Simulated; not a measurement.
# P2Cu2LiNi, a composed functional: a self-consistent calculation at fixed positions

Program: an electronic-structure code (development build), plane waves with its own PAW datasets. The cell is a crystal's, with a point defect. It was generated, and needn't be a real material.

## Input

Lengths are in Å, energies in eV and positions fractional. Keys for the starting density, mixing and convergence are left out.

```yaml
crystal:
  lattice:
    - [0.018782, 4.029984, -0.011239]
    - [4.079363, 0.018782, 0.005216]
    - [2.042664, 2.03819, -5.121522]
  atoms:
    - { symbol: P, position: [0.389996, 0.378717, 0.245985] }
    - { symbol: P, position: [0.578955, 0.606171, 0.773494] }
    - { symbol: Cu, position: [0.726266, 0.228379, 0.510753] }
    - { symbol: Cu, position: [0.238473, 0.764163, 0.488386] }
    - { symbol: Li, position: [0.983027, 0.990682, 0.022404] }
    - { symbol: Ni, position: [0.497222, 0.844209, 0.020633] }
kpoints:
  mp_grid: { grid: [3, 3, 2], shift: [0, 0, 0] }
magnetization:
  spin_polarized: false
scf:
  occupations: { method: cold, width: 0.1254 }
hamiltonian:
  pseudopotentials: { kind: paw }
  xc:
    exchange: pbe
    correlation: pbe
    exx: [{ coeff: 0.364, omega: 0.51 }, { coeff: 0.094 }]
basis:
  ecutwfc: 420
```

## Result

The hybrid ran on the mesh above. Its free energy and density were then corrected to a 5×5×4 mesh, by adding the change that a PBE run showed between the two meshes.

- Free energy: -20801.8238 eV per cell, -3466.9706 eV per atom (its zero depends on the PAW datasets)
- Valence electrons: 69
- k-points at the start of the run: 10
- Spin: not polarised

Electrons near each atom are the smooth valence density's integral over a sphere (radii in Å: P 1.39, Cu 1.40, Li 1.40, Ni 1.38). The spheres may overlap, only waves up to 11 Å⁻¹ are summed, and the values aren't ionic charges.

| Atom | Electrons |
|---|---|
| P 1 | 5.45 |
| P 2 | 5.06 |
| Cu 3 | 18.65 |
| Cu 4 | 18.70 |
| Li 5 | 3.08 |
| Ni 6 | 18.73 |

Long-wave Fourier components of the smooth valence density, as its integral over the cell times exp(-iG·r), in electrons:

| h k l | d, Å | Re | Im |
|---|---|---|---|
| 0 0 1 | 5.118 | -15.2 | -2.57 |
| 0 1 0 | 3.793 | 10.0 | 12.6 |
| 0 1 1 | 3.786 | 6.85 | 11.2 |
| 1 0 1 | 3.757 | -17.1 | 1.38 |
| 1 0 0 | 3.743 | -18.4 | -0.59 |
| 1 1 1 | 2.880 | -32.2 | -13.9 |
| 1 -1 0 | 2.854 | -31.2 | 8.79 |
| 0 1 -1 | 2.621 | 3.76 | 11.9 |
| 0 1 2 | 2.614 | 12.0 | 7.97 |
| 1 0 2 | 2.611 | -6.18 | 3.05 |
| 1 0 -1 | 2.597 | -6.84 | -0.97 |
| 0 0 2 | 2.559 | 38.2 | -3.28 |
| 1 1 2 | 2.512 | 18.7 | -4.90 |
| 1 1 0 | 2.508 | 21.6 | -6.63 |

This state isn't known to be the ground state.
